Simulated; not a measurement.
# F6KRb2Bi, B3LYP5: a self-consistent calculation at fixed positions

Program: an electronic-structure code (development build), plane waves with its own PAW datasets. The cell is strained, with displaced atoms. It was generated, and needn't be a real material.

## Input

Lengths are in Å, energies in eV and positions fractional. Keys for the starting density, mixing and convergence are left out.

```yaml
crystal:
  lattice:
    - [0.014811, 4.639004, 4.68074]
    - [4.669042, 0.020271, 4.67528]
    - [4.672252, 4.636755, 0.01706]
  atoms:
    - { symbol: F, position: [0.71932, 0.276871, 0.237086] }
    - { symbol: F, position: [0.192253, 0.762185, 0.257306] }
    - { symbol: F, position: [0.264382, 0.758487, 0.768367] }
    - { symbol: F, position: [0.760831, 0.205872, 0.769454] }
    - { symbol: F, position: [0.197858, 0.269276, 0.781288] }
    - { symbol: F, position: [0.793955, 0.753237, 0.192507] }
    - { symbol: K, position: [0.498593, 0.484389, 0.501862] }
    - { symbol: Rb, position: [0.264092, 0.291369, 0.195065] }
    - { symbol: Rb, position: [0.749467, 0.761951, 0.756299] }
    - { symbol: Bi, position: [0.003164, 0.976528, 0.03839] }
kpoints:
  mp_grid: { grid: [2, 2, 2], shift: [0, 0, 0] }
magnetization:
  spin_polarized: false
scf:
  occupations: { method: fermi_dirac }
hamiltonian:
  pseudopotentials: { kind: paw }
  xc: b3lyp5
basis:
  ecutwfc: 420
```

## Result

The hybrid ran on the mesh above. Its free energy and density were then corrected to a 4×4×4 mesh, by adding the change that a BLYP run showed between the two meshes.

- Free energy: -25362.7410 eV per cell, -2536.2741 eV per atom (its zero depends on the PAW datasets)
- Valence electrons: 84
- k-points at the start of the run: 8
- Spin: not polarised

Electrons near each atom are the smooth valence density's integral over a sphere (radii in Å: F 0.96, K 1.40, Rb 1.40, Bi 1.40). The spheres may overlap, only waves up to 11 Å⁻¹ are summed, and the values aren't ionic charges.

| Atom | Electrons |
|---|---|
| F 1 | 6.73 |
| F 2 | 6.84 |
| F 3 | 6.72 |
| F 4 | 6.72 |
| F 5 | 6.72 |
| F 6 | 6.76 |
| K 7 | 8.00 |
| Rb 8 | 7.43 |
| Rb 9 | 7.43 |
| Bi 10 | 12.97 |

Long-wave Fourier components of the smooth valence density, as its integral over the cell times exp(-iG·r), in electrons:

| h k l | d, Å | Re | Im |
|---|---|---|---|
| 1 1 1 | 5.393 | 6.64 | -1.92 |
| 1 0 0 | 5.370 | 8.64 | 0.26 |
| 0 0 1 | 5.367 | 12.0 | -1.83 |
| 0 1 0 | 5.362 | 3.90 | 1.32 |
| 1 1 0 | 4.669 | 18.5 | 7.61 |
| 0 1 1 | 4.663 | 17.5 | 1.76 |
| 1 0 1 | 4.628 | 18.2 | -3.02 |
| 1 2 1 | 3.304 | 11.3 | 4.82 |
| 1 0 -1 | 3.296 | 12.6 | 2.62 |
| 2 1 1 | 3.295 | 12.5 | -5.92 |
| 1 1 2 | 3.291 | 10.8 | -0.19 |
| 0 1 -1 | 3.279 | 10.9 | -0.52 |
| 1 -1 0 | 3.278 | 11.9 | -1.95 |
| 2 2 1 | 2.820 | 3.59 | -0.57 |

This state isn't known to be the ground state.
